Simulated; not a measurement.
# Te4CdAl2, PBE: a self-consistent calculation at fixed positions

Program: an electronic-structure code (development build), plane waves with its own PAW datasets. The cell is strained, with displaced atoms. It was generated, and needn't be a real material.

## Input

Lengths are in Å, energies in eV and positions fractional. Keys for the starting density, mixing and convergence are left out.

```yaml
crystal:
  lattice:
    - [-0.000292, 6.157195, 0.006782]
    - [6.206669, -0.000292, -0.00443]
    - [3.107688, 3.071564, -6.26928]
  atoms:
    - { symbol: Te, position: [0.368549, 0.354183, 0.759027] }
    - { symbol: Te, position: [0.630089, 0.108276, 0.240666] }
    - { symbol: Te, position: [0.862995, 0.885695, 0.747495] }
    - { symbol: Te, position: [0.11709, 0.635069, 0.24215] }
    - { symbol: Cd, position: [0.9979, 0.013234, 0.996952] }
    - { symbol: Al, position: [0.751702, 0.249432, 0.491352] }
    - { symbol: Al, position: [0.494818, 0.490336, 0.999176] }
kpoints:
  mp_grid: { grid: [3, 3, 3], shift: [0.5, 0.5, 0.0] }
magnetization:
  spin_polarized: false
scf:
  occupations: { method: methfessel_paxton, width: 0.1339 }
  lower_state_search: "off"
hamiltonian:
  pseudopotentials: { kind: paw }
  xc: pbe
basis:
  ecutwfc: 420
```

## Result

- Free energy: -37251.4218 eV per cell, -5321.6317 eV per atom (its zero depends on the PAW datasets)
- Energy extrapolated to zero smearing: -37251.4218 eV per cell
- Valence electrons: 90
- k-points at the start of the run: 14
- Spin: not polarised

Electrons near each atom are the smooth valence density's integral over a sphere (radii in Å: Te 1.40, Cd 1.40, Al 1.40). The spheres may overlap, only waves up to 11 Å⁻¹ are summed, and the values aren't ionic charges.

| Atom | Electrons |
|---|---|
| Te 1 | 14.24 |
| Te 2 | 14.21 |
| Te 3 | 14.19 |
| Te 4 | 14.18 |
| Cd 5 | 19.03 |
| Al 6 | 1.96 |
| Al 7 | 1.90 |

Long-wave Fourier components of the smooth valence density, as the integral over the cell of the density times exp(-iG·r), in electrons:

| h k l | d, Å | Re | Im |
|---|---|---|---|
| 0 0 1 | 6.270 | 20.0 | 0.30 |
| 0 1 1 | 5.566 | 18.6 | 0.11 |
| 0 1 0 | 5.559 | 19.2 | -3.42 |
| 1 0 0 | 5.532 | 16.2 | 2.94 |
| 1 0 1 | 5.522 | 15.5 | -2.87 |
| 1 -1 0 | 4.371 | 16.0 | 2.48 |
| 1 1 1 | 4.371 | 16.0 | -0.41 |
| 1 -1 -1 | 3.590 | 16.2 | -41.9 |
| 1 1 0 | 3.587 | 14.0 | 42.2 |
| 1 1 2 | 3.585 | 20.6 | -43.3 |
| 1 -1 1 | 3.582 | 15.4 | 44.5 |
| 0 1 2 | 3.470 | 12.4 | -2.49 |
| 0 1 -1 | 3.465 | 10.9 | -1.84 |
| 1 0 -1 | 3.462 | 13.0 | -0.30 |

This state isn't known to be the ground state.
